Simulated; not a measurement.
# NiMn3P, PBE0: a self-consistent calculation at fixed positions

Program: an electronic-structure code (development build), plane waves with its own PAW datasets. The cell is a known structure type with other elements put in, at an estimated volume. It was generated, and needn't be a real material.

## Input

Lengths are in Å, energies in eV and positions fractional. Keys for the starting density, mixing and convergence are left out.

```yaml
crystal:
  lattice:
    - [4.059453, 0.0, 0.0]
    - [0.0, 4.059453, 0.0]
    - [0.0, 0.0, 4.059453]
  atoms:
    - { symbol: Ni, position: [0.0, 0.0, 0.0] }
    - { symbol: Mn, position: [0.0, 0.5, 0.5] }
    - { symbol: Mn, position: [0.5, 0.0, 0.5] }
    - { symbol: Mn, position: [0.5, 0.5, 0.0] }
    - { symbol: P, position: [0.5, 0.5, 0.5] }
kpoints:
  mp_grid: { grid: [3, 3, 3], shift: [0, 0, 0] }
magnetization:
  spin_polarized: false
scf:
  occupations: { method: fermi_dirac }
hamiltonian:
  pseudopotentials: { kind: paw }
  xc: pbe0
basis:
  ecutwfc: 420
```

## Result

The hybrid ran on the mesh above. Its free energy and density were then corrected to a 5×5×5 mesh, by adding the change that a PBE run showed between the two meshes.

- Free energy: -18280.1647 eV per cell, -3656.0329 eV per atom (its zero depends on the PAW datasets)
- Valence electrons: 68
- k-points at the start of the run: 4
- Spin: not polarised

Electrons near each atom are the smooth valence density's integral over a sphere (radii in Å: Ni 1.38, Mn 1.40, P 1.39). The spheres may overlap, only waves up to 11 Å⁻¹ are summed, and the values aren't ionic charges.

| Atom | Electrons |
|---|---|
| Ni 1 | 17.30 |
| Mn 2 | 14.96 |
| Mn 3 | 14.96 |
| Mn 4 | 14.96 |
| P 5 | 7.09 |

Long-wave Fourier components of the smooth valence density, as its integral over the cell times exp(-iG·r), in electrons:

| h k l | d, Å | Re | Im |
|---|---|---|---|
| 0 0 1 | 4.059 | 0.36 | 0.00 |
| 0 1 0 | 4.059 | 0.36 | 0.00 |
| 1 0 0 | 4.059 | 0.36 | 0.00 |
| 0 1 1 | 2.870 | 4.94 | 0.00 |
| 0 1 -1 | 2.870 | 4.94 | 0.00 |
| 1 0 1 | 2.870 | 4.94 | 0.00 |
| 1 0 -1 | 2.870 | 4.94 | 0.00 |
| 1 1 0 | 2.870 | 4.94 | 0.00 |
| 1 -1 0 | 2.870 | 4.94 | 0.00 |
| 1 1 1 | 2.344 | 36.9 | 0.00 |
| 1 1 -1 | 2.344 | 36.9 | 0.00 |
| 1 -1 1 | 2.344 | 36.9 | 0.00 |
| 1 -1 -1 | 2.344 | 36.9 | 0.00 |
| 0 0 2 | 2.030 | 33.8 | 0.00 |

This state isn't known to be the ground state.
